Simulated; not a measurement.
# O2VNa, BLYP with spin-orbit coupling: a self-consistent calculation at fixed positions

Program: an electronic-structure code (development build), plane waves with its own PAW datasets. The cell is a known structure type with other elements put in, at an estimated volume. It was generated, and needn't be a real material.

## Input

Lengths are in Å, energies in eV and positions fractional. Keys for the starting density, mixing and convergence are left out.

```yaml
crystal:
  lattice:
    - [0.0, 2.951405, 0.0]
    - [2.750173, -1.475702, 0.0]
    - [-0.729946, -1.475702, -5.403341]
  atoms:
    - { symbol: O, position: [0.483, 0.761, 0.205] }
    - { symbol: O, position: [0.517, 0.239, 0.795] }
    - { symbol: V, position: [0.0, 0.0, 0.0], spin: 2, spin_axis: [0.0, 1.0, 0.0] }
    - { symbol: Na, position: [0.0, 0.5, 0.5] }
kpoints:
  mp_grid: { grid: [7, 7, 4], shift: [0.0, 0.0, 0.5] }
magnetization:
  noncollinear: true
  spin_orbit: true
scf:
  occupations: { method: gaussian, width: 0.1016 }
hamiltonian:
  pseudopotentials: { kind: paw_fr }
  xc: blyp
basis:
  ecutwfc: 420
```

## Result

- Free energy: -5550.8449 eV per cell, -1387.7112 eV per atom (its zero depends on the PAW datasets)
- Energy extrapolated to zero smearing: -5550.8405 eV per cell
- Valence electrons: 34
- k-points at the start of the run: 98
- Spin: spinor wavefunctions
- Total spin moment of the cell: about (0.0, 2.0, 0.0) μB

Electrons near each atom are the smooth valence density's integral over a sphere (radii in Å: O 0.95, V 1.40, Na 1.40). The spheres may overlap, only waves up to 11 Å⁻¹ are summed, and the values aren't ionic charges. The spin moments are the program's own, under a smooth weight round each atom that overlaps its neighbours', so an atom can show some of a neighbour's spin and they needn't add up to the total.

| Atom | Electrons | Spin moment (x, y, z), μB |
|---|---|---|
| O 1 | 5.72 | 0.00, 0.20, 0.00 |
| O 2 | 5.72 | 0.00, 0.20, 0.00 |
| V 3 | 12.58 | 0.00, 1.67, 0.00 |
| Na 4 | 8.50 | 0.00, 0.01, 0.00 |

Long-wave Fourier components of the smooth valence density, as its integral over the cell times exp(-iG·r), in electrons:

| h k l | d, Å | Re | Im |
|---|---|---|---|
| 0 0 1 | 5.403 | 6.12 | 0.00 |
| 0 1 0 | 2.725 | 1.91 | 0.00 |
| 0 0 2 | 2.702 | 6.90 | 0.00 |
| 0 1 -1 | 2.576 | 6.02 | 0.00 |
| 1 0 -1 | 2.561 | -0.28 | 0.00 |
| 1 -1 0 | 2.561 | -0.28 | 0.00 |
| 1 -1 -1 | 2.488 | 5.50 | 0.00 |
| 1 0 0 | 2.488 | 5.50 | 0.00 |
| 0 1 1 | 2.312 | 19.7 | 0.00 |
| 1 0 -2 | 2.172 | 18.1 | 0.00 |
| 1 -1 1 | 2.172 | 18.1 | 0.00 |
| 0 1 -2 | 2.062 | -3.18 | 0.00 |
| 1 0 1 | 2.045 | -1.86 | 0.00 |
| 1 -1 -2 | 2.045 | -1.86 | 0.00 |

This state isn't known to be the ground state.
